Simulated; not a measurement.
# CsCd4As3, PBE: a self-consistent calculation at fixed positions

Program: an electronic-structure code (development build), plane waves with its own PAW datasets. The cell is a known structure type with other elements put in, then strained and with its atoms displaced. It was generated, and needn't be a real material.

## Input

Lengths are in Å, energies in eV and positions fractional. Keys for the starting density, mixing and convergence are left out.

```yaml
crystal:
  lattice:
    - [4.561116, 0.008312, -0.001541]
    - [-2.273359, 3.962456, 0.004025]
    - [-2.282398, 1.328391, 12.521586]
  atoms:
    - { symbol: Cs, position: [0.520777, 0.531522, 0.50801] }
    - { symbol: Cd, position: [0.093771, 0.89644, 0.24252] }
    - { symbol: Cd, position: [0.925774, 0.011853, 0.73956] }
    - { symbol: Cd, position: [0.296942, 0.734911, 0.894194] }
    - { symbol: Cd, position: [0.608852, 0.304776, 0.080154] }
    - { symbol: As, position: [0.253751, 0.791483, 0.692661] }
    - { symbol: As, position: [0.698262, 0.204293, 0.294664] }
    - { symbol: As, position: [0.943292, 0.974158, 0.008431] }
kpoints:
  mp_grid: { grid: [5, 5, 2], shift: [0.5, 0.0, 0.5] }
magnetization:
  spin_polarized: false
scf:
  occupations: { method: fermi_dirac }
  lower_state_search: "off"
hamiltonian:
  pseudopotentials: { kind: paw }
  xc: pbe
basis:
  ecutwfc: 420
```

## Result

- Free energy: -53257.8623 eV per cell, -6657.2328 eV per atom (its zero depends on the PAW datasets)
- Energy extrapolated to zero smearing: -53257.8516 eV per cell
- Valence electrons: 134
- k-points at the start of the run: 25
- Spin: not polarised

Electrons near each atom are the smooth valence density's integral over a sphere (radii in Å: Cs 1.40, Cd 1.40, As 1.40). The spheres may overlap, only waves up to 11 Å⁻¹ are summed, and the values aren't ionic charges.

| Atom | Electrons |
|---|---|
| Cs 1 | 6.70 |
| Cd 2 | 18.77 |
| Cd 3 | 18.81 |
| Cd 4 | 18.71 |
| Cd 5 | 18.73 |
| As 6 | 14.20 |
| As 7 | 14.09 |
| As 8 | 13.99 |

Long-wave Fourier components of the smooth valence density, as its integral over the cell times exp(-iG·r), in electrons:

| h k l | d, Å | Re | Im |
|---|---|---|---|
| 0 0 1 | 12.520 | 29.1 | 1.82 |
| 0 0 2 | 6.260 | -23.5 | -5.59 |
| 0 0 3 | 4.173 | 22.1 | 0.01 |
| 0 1 0 | 3.944 | 34.6 | 12.0 |
| 1 0 0 | 3.939 | 12.7 | -2.62 |
| 1 -1 -1 | 3.927 | 28.8 | -8.44 |
| 0 1 1 | 3.882 | -19.5 | 3.53 |
| 1 0 -1 | 3.875 | -17.9 | -5.91 |
| 1 -1 0 | 3.862 | -8.28 | -16.0 |
| 0 1 -1 | 3.652 | 33.8 | -3.39 |
| 1 0 1 | 3.649 | 21.4 | 6.92 |
| 1 -1 -2 | 3.641 | 28.5 | 16.8 |
| 0 1 2 | 3.510 | -39.3 | -9.33 |
| 1 0 -2 | 3.503 | -31.9 | 6.79 |

This state isn't known to be the ground state.
